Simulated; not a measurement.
# NdPd2Ni, PBE: a self-consistent calculation at fixed positions

Program: an electronic-structure code (development build), plane waves with its own PAW datasets. The cell is a known structure type with other elements put in, then strained and with its atoms displaced. It was generated, and needn't be a real material.

## Input

Lengths are in Å, energies in eV and positions fractional. Keys for the starting density, mixing and convergence are left out.

```yaml
crystal:
  lattice:
    - [0.030522, 3.171165, 3.233633]
    - [3.163086, 0.061541, 3.202614]
    - [3.156279, 3.133339, 0.068348]
  atoms:
    - { symbol: Nd, position: [0.480234, 0.493501, 0.523913] }
    - { symbol: Pd, position: [0.274998, 0.211982, 0.246486] }
    - { symbol: Pd, position: [0.766808, 0.755403, 0.734244] }
    - { symbol: Ni, position: [0.004083, 0.00476, 0.016849] }
kpoints:
  mp_grid: { grid: [5, 5, 5], shift: [0.0, 0.0, 0.0] }
magnetization:
  spin_polarized: false
scf:
  occupations: { method: fermi_dirac, width: 0.1037 }
  lower_state_search: "off"
hamiltonian:
  pseudopotentials: { kind: paw }
  xc: pbe
basis:
  ecutwfc: 420
```

## Result

- Free energy: -27115.9196 eV per cell, -6778.9799 eV per atom (its zero depends on the PAW datasets)
- Energy extrapolated to zero smearing: -27115.6503 eV per cell
- Valence electrons: 68
- k-points at the start of the run: 63
- Spin: not polarised

Electrons near each atom are the smooth valence density's integral over a sphere (radii in Å: Nd 1.40, Pd 1.40, Ni 1.38). The spheres may overlap, only waves up to 11 Å⁻¹ are summed, and the values aren't ionic charges.

| Atom | Electrons |
|---|---|
| Nd 1 | 12.01 |
| Pd 2 | 17.51 |
| Pd 3 | 17.51 |
| Ni 4 | 17.64 |

Long-wave Fourier components of the smooth valence density, as its integral over the cell times exp(-iG·r), in electrons:

| h k l | d, Å | Re | Im |
|---|---|---|---|
| 1 1 1 | 3.698 | 4.48 | -2.58 |
| 1 0 0 | 3.651 | 6.02 | -1.30 |
| 0 1 0 | 3.603 | 10.3 | -0.40 |
| 0 0 1 | 3.594 | 5.68 | -0.41 |
| 1 1 0 | 3.183 | -3.26 | 1.09 |
| 0 1 1 | 3.144 | -2.99 | -6.58 |
| 1 0 1 | 3.120 | -3.25 | -0.31 |
| 2 1 1 | 2.264 | 32.8 | -3.32 |
| 1 2 1 | 2.250 | 32.2 | 0.32 |
| 1 0 -1 | 2.224 | 32.0 | -1.30 |
| 1 1 2 | 2.223 | 31.9 | -1.96 |
| 1 -1 0 | 2.207 | 31.5 | -3.52 |
| 0 1 -1 | 2.194 | 31.6 | 2.27 |
| 2 2 1 | 1.938 | 9.76 | -2.73 |

This state isn't known to be the ground state.
